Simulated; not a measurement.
# K2PdSb6Mo, PBEsol: a self-consistent calculation at fixed positions

Program: an electronic-structure code (development build), plane waves with its own PAW datasets. The cell is a known structure type with other elements put in, at an estimated volume. It was generated, and needn't be a real material.

## Input

Lengths are in Å, energies in eV and positions fractional. Keys for the starting density, mixing and convergence are left out.

```yaml
crystal:
  lattice:
    - [0.0, 4.930626, 4.930626]
    - [4.930626, 0.0, 4.930626]
    - [4.930626, 4.930626, 0.0]
  atoms:
    - { symbol: K, position: [0.25, 0.25, 0.25] }
    - { symbol: K, position: [0.75, 0.75, 0.75] }
    - { symbol: Pd, position: [0.5, 0.5, 0.5] }
    - { symbol: Sb, position: [0.76, 0.24, 0.24] }
    - { symbol: Sb, position: [0.24, 0.76, 0.24] }
    - { symbol: Sb, position: [0.24, 0.76, 0.76] }
    - { symbol: Sb, position: [0.76, 0.24, 0.76] }
    - { symbol: Sb, position: [0.24, 0.24, 0.76] }
    - { symbol: Sb, position: [0.76, 0.76, 0.24] }
    - { symbol: Mo, position: [0.0, 0.0, 0.0] }
kpoints:
  mp_grid: { grid: [3, 3, 3], shift: [0.0, 0.0, 0.0] }
magnetization:
  spin_polarized: false
scf:
  occupations: { method: fermi_dirac }
  lower_state_search: "off"
hamiltonian:
  pseudopotentials: { kind: paw }
  xc: pbesol
basis:
  ecutwfc: 420
```

## Result

- Free energy: -53279.0888 eV per cell, -5327.9089 eV per atom (its zero depends on the PAW datasets)
- Energy extrapolated to zero smearing: -53279.0036 eV per cell
- Valence electrons: 140
- k-points at the start of the run: 4
- Spin: not polarised

Electrons near each atom are the smooth valence density's integral over a sphere (radii in Å: K 1.40, Pd 1.40, Sb 1.40, Mo 1.40). The spheres may overlap, only waves up to 11 Å⁻¹ are summed, and the values aren't ionic charges.

| Atom | Electrons |
|---|---|
| K 1 | 7.90 |
| K 2 | 7.90 |
| Pd 3 | 17.77 |
| Sb 4 | 13.33 |
| Sb 5 | 13.33 |
| Sb 6 | 13.33 |
| Sb 7 | 13.33 |
| Sb 8 | 13.33 |
| Sb 9 | 13.33 |
| Mo 10 | 13.98 |

Long-wave Fourier components of the smooth valence density, as its integral over the cell times exp(-iG·r), in electrons:

| h k l | d, Å | Re | Im |
|---|---|---|---|
| 0 0 1 | 5.693 | 0.74 | 0.00 |
| 0 1 0 | 5.693 | 0.74 | 0.00 |
| 1 0 0 | 5.693 | 0.74 | 0.00 |
| 1 1 1 | 5.693 | 0.74 | 0.00 |
| 0 1 1 | 4.931 | 36.6 | 0.00 |
| 1 0 1 | 4.931 | 36.6 | 0.00 |
| 1 1 0 | 4.931 | 36.6 | 0.00 |
| 0 1 -1 | 3.486 | 13.7 | 0.00 |
| 1 0 -1 | 3.486 | 13.7 | 0.00 |
| 1 1 2 | 3.486 | 13.7 | 0.00 |
| 1 2 1 | 3.486 | 13.7 | 0.00 |
| 1 -1 0 | 3.486 | 13.7 | 0.00 |
| 2 1 1 | 3.486 | 13.7 | 0.00 |
| 0 1 2 | 2.973 | -4.89 | 0.00 |

This state isn't known to be the ground state.
